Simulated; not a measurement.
# Cr6Os2, LDA with spin-orbit coupling: a self-consistent calculation at fixed positions

Program: an electronic-structure code (development build), plane waves with its own PAW datasets. The cell is strained, with displaced atoms. It was generated, and needn't be a real material.

## Input

Lengths are in Å, energies in eV and positions fractional. Keys for the starting density, mixing and convergence are left out.

```yaml
crystal:
  lattice:
    - [4.735266, 0.032871, 0.107879]
    - [0.032871, 4.653874, -0.184306]
    - [0.107879, -0.184306, 4.624755]
  atoms:
    - { symbol: Cr, position: [0.259911, 0.002165, 0.502629], spin: 3, spin_axis: [0.0233, -0.03981, 0.99894] }
    - { symbol: Cr, position: [0.492814, 0.73914, 0.003877], spin: 3, spin_axis: [0.0233, -0.03981, 0.99894] }
    - { symbol: Cr, position: [0.743539, 0.992372, 0.504977], spin: 3, spin_axis: [0.0233, -0.03981, 0.99894] }
    - { symbol: Cr, position: [0.498679, 0.250993, 0.007823], spin: 3, spin_axis: [0.0233, -0.03981, 0.99894] }
    - { symbol: Cr, position: [0.997499, 0.509373, 0.744891], spin: 3, spin_axis: [0.0233, -0.03981, 0.99894] }
    - { symbol: Cr, position: [0.006741, 0.499585, 0.235584], spin: 3, spin_axis: [0.0233, -0.03981, 0.99894] }
    - { symbol: Os, position: [0.010455, 0.002004, 0.999107], spin: 2, spin_axis: [0.0233, -0.03981, 0.99894] }
    - { symbol: Os, position: [0.500438, 0.499614, 0.496903], spin: 2, spin_axis: [0.0233, -0.03981, 0.99894] }
kpoints:
  mp_grid: { grid: [4, 4, 4], shift: [0.5, 0.0, 0.5] }
magnetization:
  noncollinear: true
  spin_orbit: true
scf:
  occupations: { method: fermi_dirac }
hamiltonian:
  pseudopotentials: { kind: paw_fr }
  xc: lda
basis:
  ecutwfc: 420
```

## Result

- Free energy: -42231.4137 eV per cell, -5278.9267 eV per atom (its zero depends on the PAW datasets)
- Energy extrapolated to zero smearing: -42231.2385 eV per cell
- Valence electrons: 116
- k-points at the start of the run: 64
- Spin: spinor wavefunctions, with every site's spin moment under 0.01 μB

Electrons near each atom are the smooth valence density's integral over a sphere (radii in Å: Cr 1.40, Os 1.40). The spheres may overlap, only waves up to 11 Å⁻¹ are summed, and the values aren't ionic charges.

| Atom | Electrons |
|---|---|
| Cr 1 | 13.92 |
| Cr 2 | 13.95 |
| Cr 3 | 13.87 |
| Cr 4 | 13.96 |
| Cr 5 | 13.92 |
| Cr 6 | 13.94 |
| Os 7 | 15.16 |
| Os 8 | 15.19 |

Long-wave Fourier components of the smooth valence density, as its integral over the cell times exp(-iG·r), in electrons:

| h k l | d, Å | Re | Im |
|---|---|---|---|
| 1 0 0 | 4.731 | -1.25 | -1.72 |
| 0 1 0 | 4.642 | -0.86 | 0.85 |
| 0 0 1 | 4.610 | 0.68 | -0.43 |
| 0 1 -1 | 3.410 | -0.39 | -1.25 |
| 1 0 1 | 3.382 | 0.92 | -0.27 |
| 1 1 0 | 3.342 | -0.59 | 0.10 |
| 1 -1 0 | 3.286 | -0.15 | -0.87 |
| 1 0 -1 | 3.227 | 2.09 | -2.25 |
| 0 1 1 | 3.148 | -2.55 | 0.24 |
| 1 -1 1 | 2.796 | 0.91 | -0.50 |
| 1 1 -1 | 2.737 | 1.85 | -0.36 |
| 1 1 1 | 2.675 | 1.93 | -0.74 |
| 1 -1 -1 | 2.570 | -0.49 | -0.18 |
| 2 0 0 | 2.365 | 29.1 | -0.16 |

This state isn't known to be the ground state.
